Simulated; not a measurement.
# Pr6Tl2, r2SCAN +U: a self-consistent calculation at fixed positions

Program: an electronic-structure code (development build), plane waves with its own PAW datasets. The cell matches entry 1537799 of the Crystallography Open Database, at 1.034 times its volume per atom.

## Input

Lengths are in Å, energies in eV and positions fractional. Keys for the starting density, mixing and convergence are left out.

```yaml
crystal:
  lattice:
    - [4.9808883, 4.9808883, 0.0]
    - [4.9808883, -4.9808883, 0.0]
    - [0.0, 0.0, 4.9808883]
  atoms:
    - { symbol: Pr, position: [0.25, 0.75, 0.5], spin: 2.0 }
    - { symbol: Pr, position: [0.75, 0.25, 0.5], spin: 2.0 }
    - { symbol: Pr, position: [0.25, 0.25, 0.5], spin: 2.0 }
    - { symbol: Pr, position: [0.75, 0.75, 0.5], spin: 2.0 }
    - { symbol: Pr, position: [0.0, 0.5, 0.0], spin: 2.0 }
    - { symbol: Pr, position: [0.5, 0.0, 0.0], spin: 2.0 }
    - { symbol: Tl, position: [0.0, 0.0, 0.0], spin: 0.0 }
    - { symbol: Tl, position: [0.5, 0.5, 0.0], spin: 0.0 }
kpoints:
  mp_grid: { grid: [3, 3, 4], shift: [0.5, 0.5, 0.0] }
magnetization:
  spin_polarized: true
scf:
  occupations: { method: fermi_dirac }
hamiltonian:
  pseudopotentials: { kind: paw }
  xc: r2scan
  hubbard:
    projectors: all-electron-ortho-atomic
    sites: [{ species: Pr, l: f, u_eff: 6.39 }]
basis:
  ecutwfc: 500
```

## Result

- Free energy: -64609.4744 eV per cell, -8076.1843 eV per atom (its zero depends on the PAW datasets)
- Energy extrapolated to zero smearing: -64609.3951 eV per cell
- Valence electrons: 104
- k-points at the start of the run: 19 (the crystal's symmetry wasn't imposed)
- Spin: collinear
- Total spin moment of the cell: about 15.9 μB

Electrons near each atom are the smooth valence density's integral over a sphere (radii in Å: Pr 1.40, Tl 1.40). The spheres may overlap, only waves up to 11 Å⁻¹ are summed, and the values aren't ionic charges. The spin moments are the program's own, from other spheres that don't overlap.

| Atom | Electrons | Spin moment, μB |
|---|---|---|
| Pr 1 | 10.44 | 2.44 |
| Pr 2 | 10.44 | 2.44 |
| Pr 3 | 10.44 | 2.44 |
| Pr 4 | 10.44 | 2.44 |
| Pr 5 | 10.44 | 2.45 |
| Pr 6 | 10.44 | 2.45 |
| Tl 7 | 11.42 | -0.12 |
| Tl 8 | 11.42 | -0.12 |

Long-wave Fourier components of the smooth valence density, as its integral over the cell times exp(-iG·r), in electrons:

| h k l | d, Å | Re | Im |
|---|---|---|---|
| 0 0 1 | 4.981 | 2.03 | 0.00 |
| 1 1 0 | 4.981 | 2.03 | 0.00 |
| 1 -1 0 | 4.981 | 2.03 | 0.00 |
| 0 2 0 | 3.522 | 2.87 | 0.00 |
| 1 1 1 | 3.522 | 2.86 | 0.00 |
| 1 1 -1 | 3.522 | 2.85 | 0.00 |
| 1 -1 1 | 3.522 | 2.85 | 0.00 |
| 1 -1 -1 | 3.522 | 2.86 | 0.00 |
| 2 0 0 | 3.522 | 2.87 | 0.00 |
| 0 2 1 | 2.876 | 44.2 | 0.00 |
| 0 2 -1 | 2.876 | 44.2 | 0.00 |
| 2 0 1 | 2.876 | 44.2 | 0.00 |
| 2 0 -1 | 2.876 | 44.2 | 0.00 |
| 1 2 1 | 2.662 | -0.03 | 0.00 |

This state isn't known to be the ground state. An open f shell has many self-consistent states, and a run often ends in a higher one.
